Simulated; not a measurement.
# WBr6, HSE06: a self-consistent calculation at fixed positions

Program: an electronic-structure code (development build), plane waves with its own PAW datasets. The cell is a known structure type with other elements put in, at an estimated volume. It was generated, and needn't be a real material.

## Input

Lengths are in Å, energies in eV and positions fractional. Keys for the starting density, mixing and convergence are left out.

```yaml
crystal:
  lattice:
    - [3.221979, 5.580628, 0.0]
    - [-3.221979, 5.580628, 0.0]
    - [-3.221979, 1.860206, 5.885086]
  atoms:
    - { symbol: W, position: [0.0, 0.0, 0.0] }
    - { symbol: Br, position: [0.375, 0.84, 0.24] }
    - { symbol: Br, position: [0.785, 0.135, 0.24] }
    - { symbol: Br, position: [0.08, 0.545, 0.24] }
    - { symbol: Br, position: [0.625, 0.16, 0.76] }
    - { symbol: Br, position: [0.215, 0.865, 0.76] }
    - { symbol: Br, position: [0.92, 0.455, 0.76] }
kpoints:
  mp_grid: { grid: [2, 2, 2], shift: [0, 0, 0] }
magnetization:
  spin_polarized: false
scf:
  occupations: { method: fermi_dirac }
hamiltonian:
  pseudopotentials: { kind: paw }
  xc: hse06
total_charge: -2
basis:
  ecutwfc: 420
```

## Result

The hybrid ran on the mesh above. Its free energy and density were then corrected to a 4×4×3 mesh, by adding the change that a PBE run showed between the two meshes.

- Free energy: -27088.7838 eV per cell, -3869.8263 eV per atom (its zero depends on the PAW datasets)
- Valence electrons: 58
- k-points at the start of the run: 4
- Spin: not polarised

Electrons near each atom are the smooth valence density's integral over a sphere (radii in Å: W 1.40, Br 1.40). The spheres may overlap, only waves up to 11 Å⁻¹ are summed, and the values aren't ionic charges.

| Atom | Electrons |
|---|---|
| W 1 | 13.00 |
| Br 2 | 6.33 |
| Br 3 | 6.33 |
| Br 4 | 6.33 |
| Br 5 | 6.33 |
| Br 6 | 6.33 |
| Br 7 | 6.33 |

Long-wave Fourier components of the smooth valence density, as its integral over the cell times exp(-iG·r), in electrons:

| h k l | d, Å | Re | Im |
|---|---|---|---|
| 0 0 1 | 5.885 | 13.7 | 0.00 |
| 0 1 1 | 5.321 | 15.2 | 0.00 |
| 1 0 0 | 5.321 | 15.2 | 0.00 |
| 1 1 0 | 5.321 | 15.2 | 0.00 |
| 0 1 0 | 4.717 | 12.7 | 0.00 |
| 1 0 -1 | 4.717 | 12.7 | 0.00 |
| 1 1 1 | 4.717 | 12.7 | 0.00 |
| 0 1 2 | 3.462 | 6.94 | 0.00 |
| 1 0 1 | 3.462 | 6.94 | 0.00 |
| 1 1 -1 | 3.462 | 6.94 | 0.00 |
| 2 1 0 | 3.222 | -1.25 | 0.00 |
| 1 2 1 | 3.222 | -1.25 | 0.00 |
| 1 -1 -1 | 3.222 | -1.25 | 0.00 |
| 0 1 -1 | 2.984 | 5.15 | 0.00 |

This state isn't known to be the ground state.
